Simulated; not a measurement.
# Mg2Cu4Pd6, r2SCAN: a self-consistent calculation at fixed positions

Program: an electronic-structure code (development build), plane waves with its own PAW datasets. The cell is a known structure type with other elements put in, at an estimated volume. It was generated, and needn't be a real material.

## Input

Lengths are in Å, energies in eV and positions fractional. Keys for the starting density, mixing and convergence are left out.

```yaml
crystal:
  lattice:
    - [4.312963, 0.0, 0.0]
    - [0.0, 10.081551, 0.0]
    - [0.0, 0.0, 3.439588]
  atoms:
    - { symbol: Mg, position: [0.25, 0.25, 0.369] }
    - { symbol: Mg, position: [0.75, 0.75, 0.631] }
    - { symbol: Cu, position: [0.75, 0.086, 0.82] }
    - { symbol: Cu, position: [0.75, 0.414, 0.82] }
    - { symbol: Cu, position: [0.25, 0.914, 0.18] }
    - { symbol: Cu, position: [0.25, 0.586, 0.18] }
    - { symbol: Pd, position: [0.75, 0.25, 0.453] }
    - { symbol: Pd, position: [0.25, 0.75, 0.547] }
    - { symbol: Pd, position: [0.25, 0.094, 0.869] }
    - { symbol: Pd, position: [0.25, 0.406, 0.869] }
    - { symbol: Pd, position: [0.75, 0.906, 0.131] }
    - { symbol: Pd, position: [0.75, 0.594, 0.131] }
kpoints:
  mp_grid: { grid: [4, 2, 5], shift: [0.5, 0.5, 0.5] }
magnetization:
  spin_polarized: false
scf:
  occupations: { method: fermi_dirac }
  lower_state_search: "off"
hamiltonian:
  pseudopotentials: { kind: paw }
  xc: r2scan
basis:
  ecutwfc: 500
```

## Result

- Free energy: -72277.1845 eV per cell, -6023.0987 eV per atom (its zero depends on the PAW datasets)
- Energy extrapolated to zero smearing: -72277.1039 eV per cell
- Valence electrons: 204
- k-points at the start of the run: 6
- Spin: not polarised

Electrons near each atom are the smooth valence density's integral over a sphere (radii in Å: Mg 1.40, Cu 1.40, Pd 1.40). The spheres may overlap, only waves up to 11 Å⁻¹ are summed, and the values aren't ionic charges.

| Atom | Electrons |
|---|---|
| Mg 1 | 10.53 |
| Mg 2 | 10.53 |
| Cu 3 | 20.10 |
| Cu 4 | 20.10 |
| Cu 5 | 20.10 |
| Cu 6 | 20.10 |
| Pd 7 | 18.13 |
| Pd 8 | 18.13 |
| Pd 9 | 18.07 |
| Pd 10 | 18.07 |
| Pd 11 | 18.07 |
| Pd 12 | 18.07 |

Long-wave Fourier components of the smooth valence density, as its integral over the cell times exp(-iG·r), in electrons:

| h k l | d, Å | Re | Im |
|---|---|---|---|
| 0 2 0 | 5.041 | 7.65 | 0.00 |
| 1 1 0 | 3.965 | 14.1 | 0.00 |
| 1 -1 0 | 3.965 | -14.1 | 0.00 |
| 0 0 1 | 3.440 | 26.4 | 0.00 |
| 0 1 1 | 3.255 | 30.4 | 0.00 |
| 0 1 -1 | 3.255 | -30.4 | 0.00 |
| 0 2 1 | 2.841 | 53.7 | 0.00 |
| 0 2 -1 | 2.841 | 53.7 | 0.00 |
| 1 0 1 | 2.689 | -22.7 | 0.00 |
| 1 0 -1 | 2.689 | 22.7 | 0.00 |
| 1 3 0 | 2.651 | 6.17 | 0.00 |
| 1 -3 0 | 2.651 | -6.17 | 0.00 |
| 1 1 1 | 2.598 | -14.4 | 0.00 |
| 1 1 -1 | 2.598 | -14.4 | 0.00 |

This state isn't known to be the ground state.
